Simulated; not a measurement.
# SrSb2Pt6, PBE: a self-consistent calculation at fixed positions

Program: an electronic-structure code (development build), plane waves with its own PAW datasets. The cell is disordered. It was generated, and needn't be a real material.

## Input

Lengths are in Å, energies in eV and positions fractional. Keys for the starting density, mixing and convergence are left out.

```yaml
crystal:
  lattice:
    - [4.988691, -1.182752, 0.862934]
    - [3.285731, 5.482769, 1.704941]
    - [-0.669078, 0.476951, 5.473906]
  atoms:
    - { symbol: Sr, position: [0.470031, 0.462225, 0.366423] }
    - { symbol: Sb, position: [0.759334, 0.06077, 0.77716] }
    - { symbol: Sb, position: [0.064381, 0.246303, 0.325409] }
    - { symbol: Pt, position: [0.209686, 0.511688, 0.873242] }
    - { symbol: Pt, position: [0.844537, 0.702182, 0.148532] }
    - { symbol: Pt, position: [0.040429, 0.844565, 0.470622] }
    - { symbol: Pt, position: [0.248949, 0.910977, 0.007285] }
    - { symbol: Pt, position: [0.525391, 0.817839, 0.620419] }
    - { symbol: Pt, position: [0.75913, 0.414802, 0.90354] }
kpoints:
  mp_grid: { grid: [4, 3, 4], shift: [0.5, 0.0, 0.0] }
magnetization:
  spin_polarized: false
scf:
  occupations: { method: fermi_dirac }
  lower_state_search: "off"
hamiltonian:
  pseudopotentials: { kind: paw }
  xc: pbe
basis:
  ecutwfc: 420
```

## Result

- Free energy: -91651.2818 eV per cell, -10183.4758 eV per atom (its zero depends on the PAW datasets)
- Energy extrapolated to zero smearing: -91651.1827 eV per cell
- Valence electrons: 148
- k-points at the start of the run: 24
- Spin: not polarised

Electrons near each atom are the smooth valence density's integral over a sphere (radii in Å: Sr 1.40, Sb 1.40, Pt 1.40). The spheres may overlap, only waves up to 11 Å⁻¹ are summed, and the values aren't ionic charges.

| Atom | Electrons |
|---|---|
| Sr 1 | 8.37 |
| Sb 2 | 13.36 |
| Sb 3 | 13.27 |
| Pt 4 | 17.06 |
| Pt 5 | 17.13 |
| Pt 6 | 17.24 |
| Pt 7 | 16.96 |
| Pt 8 | 17.04 |
| Pt 9 | 17.18 |

Long-wave Fourier components of the smooth valence density, as its integral over the cell times exp(-iG·r), in electrons:

| h k l | d, Å | Re | Im |
|---|---|---|---|
| 0 1 0 | 6.007 | -0.80 | 24.4 |
| 0 0 1 | 5.324 | 12.8 | 9.78 |
| 1 0 0 | 4.896 | 17.1 | 2.37 |
| 0 1 1 | 4.664 | -15.9 | -1.59 |
| 1 1 0 | 4.631 | 7.76 | -6.53 |
| 1 1 1 | 3.782 | -9.64 | 3.09 |
| 1 0 -1 | 3.727 | 10.8 | 18.9 |
| 0 1 -1 | 3.535 | -15.3 | -7.22 |
| 1 0 1 | 3.492 | -3.15 | -15.6 |
| 1 -1 0 | 3.292 | -2.27 | -0.11 |
| 1 1 -1 | 3.263 | 4.46 | -12.6 |
| 1 -1 -1 | 3.079 | 4.05 | 9.30 |
| 1 2 0 | 3.058 | 0.68 | -13.0 |
| 0 2 0 | 3.004 | 2.26 | 25.4 |

This state isn't known to be the ground state.
